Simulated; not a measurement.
# Cu2GaLiSe4, r2SCAN: a self-consistent calculation at fixed positions

Program: an electronic-structure code (development build), plane waves with its own PAW datasets. The cell is a crystal's, with a point defect. It was generated, and needn't be a real material.

## Input

Lengths are in Å, energies in eV and positions fractional. Keys for the starting density, mixing and convergence are left out.

```yaml
crystal:
  lattice:
    - [0.089238, 5.380401, 0.04324]
    - [5.63332, 0.089238, -0.058012]
    - [2.918195, 2.692395, -5.499181]
  atoms:
    - { symbol: Cu, position: [0.01343, 0.996279, 0.994799] }
    - { symbol: Cu, position: [0.747724, 0.247676, 0.491149] }
    - { symbol: Ga, position: [0.504843, 0.519948, 0.000302] }
    - { symbol: Li, position: [0.266503, 0.763058, 0.479258] }
    - { symbol: Se, position: [0.382792, 0.40422, 0.739559] }
    - { symbol: Se, position: [0.642048, 0.119841, 0.237511] }
    - { symbol: Se, position: [0.878694, 0.871586, 0.748486] }
    - { symbol: Se, position: [0.141915, 0.631795, 0.24915] }
kpoints:
  mp_grid: { grid: [4, 4, 4], shift: [0.5, 0.0, 0.0] }
magnetization:
  spin_polarized: false
scf:
  occupations: { method: fermi_dirac }
  lower_state_search: "off"
hamiltonian:
  pseudopotentials: { kind: paw }
  xc: r2scan
basis:
  ecutwfc: 500
```

## Result

- Free energy: -39174.4774 eV per cell, -4896.8097 eV per atom (its zero depends on the PAW datasets)
- Energy extrapolated to zero smearing: -39174.3916 eV per cell
- Valence electrons: 118
- k-points at the start of the run: 32
- Spin: not polarised

Electrons near each atom are the smooth valence density's integral over a sphere (radii in Å: Cu 1.40, Ga 1.40, Li 1.40, Se 1.40). The spheres may overlap, only waves up to 11 Å⁻¹ are summed, and the values aren't ionic charges.

| Atom | Electrons |
|---|---|
| Cu 1 | 18.61 |
| Cu 2 | 18.52 |
| Ga 3 | 12.28 |
| Li 4 | 3.29 |
| Se 5 | 15.09 |
| Se 6 | 15.16 |
| Se 7 | 15.16 |
| Se 8 | 15.20 |

Long-wave Fourier components of the smooth valence density, as its integral over the cell times exp(-iG·r), in electrons:

| h k l | d, Å | Re | Im |
|---|---|---|---|
| 0 0 1 | 5.490 | 9.03 | -0.71 |
| 0 1 1 | 5.053 | 4.96 | 14.2 |
| 0 1 0 | 4.968 | 5.41 | -10.0 |
| 1 0 0 | 4.861 | 5.19 | 13.7 |
| 1 0 1 | 4.799 | 6.71 | -14.0 |
| 1 1 1 | 3.954 | 7.97 | -3.06 |
| 1 -1 0 | 3.827 | 7.75 | 2.96 |
| 1 1 2 | 3.213 | 39.4 | -44.5 |
| 1 1 0 | 3.204 | 46.1 | 42.7 |
| 1 -1 -1 | 3.178 | 37.7 | -47.2 |
| 1 -1 1 | 3.102 | 40.0 | 45.0 |
| 0 1 2 | 3.099 | 6.28 | -12.8 |
| 1 0 -1 | 3.049 | 5.54 | -13.0 |
| 0 1 -1 | 3.040 | 8.06 | 15.5 |

This state isn't known to be the ground state.
